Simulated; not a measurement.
# Cd3Au3, BLYP: a self-consistent calculation at fixed positions

Program: an electronic-structure code (development build), plane waves with its own PAW datasets. The cell is disordered. It was generated, and needn't be a real material.

## Input

Lengths are in Å, energies in eV and positions fractional. Keys for the starting density, mixing and convergence are left out.

```yaml
crystal:
  lattice:
    - [4.795338, -0.758593, -0.032835]
    - [1.184551, 4.566859, -0.132393]
    - [1.221285, 0.126313, 5.421249]
  atoms:
    - { symbol: Cd, position: [0.228617, 0.808886, 0.767597] }
    - { symbol: Cd, position: [0.447022, 0.299664, 0.514239] }
    - { symbol: Cd, position: [0.212789, 0.778516, 0.275584] }
    - { symbol: Au, position: [0.748219, 0.023729, 0.097769] }
    - { symbol: Au, position: [0.73379, 0.538629, 0.85456] }
    - { symbol: Au, position: [0.240643, 0.291396, 0.019769] }
kpoints:
  mp_grid: { grid: [4, 4, 4], shift: [0.0, 0.0, 0.5] }
magnetization:
  spin_polarized: false
scf:
  occupations: { method: methfessel_paxton, width: 0.036 }
  lower_state_search: "off"
hamiltonian:
  pseudopotentials: { kind: paw }
  xc: blyp
basis:
  ecutwfc: 420
```

## Result

- Free energy: -64337.4188 eV per cell, -10722.9031 eV per atom (its zero depends on the PAW datasets)
- Energy extrapolated to zero smearing: -64337.4187 eV per cell
- Valence electrons: 117
- k-points at the start of the run: 32
- Spin: not polarised

Electrons near each atom are the smooth valence density's integral over a sphere (radii in Å: Cd 1.40, Au 1.40). The spheres may overlap, only waves up to 11 Å⁻¹ are summed, and the values aren't ionic charges.

| Atom | Electrons |
|---|---|
| Cd 1 | 19.00 |
| Cd 2 | 18.82 |
| Cd 3 | 18.90 |
| Au 4 | 17.98 |
| Au 5 | 17.93 |
| Au 6 | 18.04 |

Long-wave Fourier components of the smooth valence density, as its integral over the cell times exp(-iG·r), in electrons:

| h k l | d, Å | Re | Im |
|---|---|---|---|
| 0 0 1 | 5.436 | 21.0 | 3.16 |
| 1 0 0 | 4.731 | -10.5 | -22.9 |
| 0 1 0 | 4.695 | 0.20 | 2.65 |
| 1 0 1 | 3.993 | 10.3 | 8.08 |
| 0 1 1 | 3.608 | 0.80 | -14.5 |
| 0 1 -1 | 3.501 | 7.48 | 15.8 |
| 1 1 0 | 3.491 | 15.7 | 14.7 |
| 1 0 -1 | 3.256 | 16.3 | 14.3 |
| 1 1 1 | 3.199 | 7.70 | -10.6 |
| 1 -1 0 | 3.194 | -2.70 | -19.1 |
| 1 -1 1 | 2.906 | 21.9 | 20.7 |
| 1 1 -1 | 2.731 | -27.8 | -7.61 |
| 0 0 2 | 2.718 | -0.65 | 2.11 |
| 1 -1 -1 | 2.624 | -12.0 | 11.8 |

This state isn't known to be the ground state.
